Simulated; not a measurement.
# Sb3W2Ni4, r2SCAN: a self-consistent calculation at fixed positions

Program: an electronic-structure code (development build), plane waves with its own PAW datasets. The cell is a crystal's, with a point defect. It was generated, and needn't be a real material.

## Input

Lengths are in Å, energies in eV and positions fractional. Keys for the starting density, mixing and convergence are left out.

```yaml
crystal:
  lattice:
    - [-2.219188, 2.11321, 4.789983]
    - [4.236501, -0.049057, -0.066901]
    - [2.121073, 6.245122, -4.791562]
  atoms:
    - { symbol: Sb, position: [0.059168, 0.371797, 0.339034] }
    - { symbol: Sb, position: [0.454755, 0.66624, 0.190772] }
    - { symbol: Sb, position: [0.914016, 0.603561, 0.680683] }
    - { symbol: W, position: [9.5e-05, 0.023241, 0.999929] }
    - { symbol: W, position: [0.522276, 0.99738, 0.509476] }
    - { symbol: Ni, position: [0.128608, 0.28241, 0.631808] }
    - { symbol: Ni, position: [0.618941, 0.261706, 0.129631] }
    - { symbol: Ni, position: [0.340041, 0.75119, 0.863546] }
    - { symbol: Ni, position: [0.903637, 0.766113, 0.380482] }
kpoints:
  mp_grid: { grid: [4, 5, 3], shift: [0.0, 0.0, 0.5] }
magnetization:
  spin_polarized: false
scf:
  occupations: { method: fermi_dirac, width: 0.041 }
  lower_state_search: "off"
hamiltonian:
  pseudopotentials: { kind: paw }
  xc: r2scan
basis:
  ecutwfc: 500
```

## Result

- Free energy: -63662.4634 eV per cell, -7073.6070 eV per atom (its zero depends on the PAW datasets)
- Energy extrapolated to zero smearing: -63662.4392 eV per cell
- Valence electrons: 145
- k-points at the start of the run: 31
- Spin: not polarised

Electrons near each atom are the smooth valence density's integral over a sphere (radii in Å: Sb 1.40, W 1.40, Ni 1.38). The spheres may overlap, only waves up to 11 Å⁻¹ are summed, and the values aren't ionic charges.

| Atom | Electrons |
|---|---|
| Sb 1 | 13.63 |
| Sb 2 | 13.51 |
| Sb 3 | 13.39 |
| W 4 | 11.84 |
| W 5 | 11.96 |
| Ni 6 | 17.92 |
| Ni 7 | 17.83 |
| Ni 8 | 17.54 |
| Ni 9 | 18.22 |

Long-wave Fourier components of the smooth valence density, as its integral over the cell times exp(-iG·r), in electrons:

| h k l | d, Å | Re | Im |
|---|---|---|---|
| 0 0 1 | 7.653 | -9.08 | -9.58 |
| 1 0 0 | 5.049 | 14.0 | -5.17 |
| 1 0 -1 | 4.755 | -44.5 | -14.1 |
| 1 -1 -1 | 3.915 | 0.11 | 5.93 |
| 0 0 2 | 3.827 | -4.23 | -6.87 |
| 1 0 1 | 3.824 | -3.55 | 7.02 |
| 0 1 0 | 3.823 | -5.31 | 6.92 |
| 1 -1 0 | 3.759 | -9.20 | 9.95 |
| 0 1 1 | 3.652 | 0.66 | 3.15 |
| 1 0 -2 | 3.463 | -9.21 | -10.0 |
| 1 -1 -2 | 3.264 | 8.69 | -1.62 |
| 0 1 -1 | 3.228 | 9.50 | 0.18 |
| 1 -1 1 | 3.009 | -13.1 | -5.86 |
| 0 1 2 | 2.940 | -13.9 | 0.93 |

This state isn't known to be the ground state.
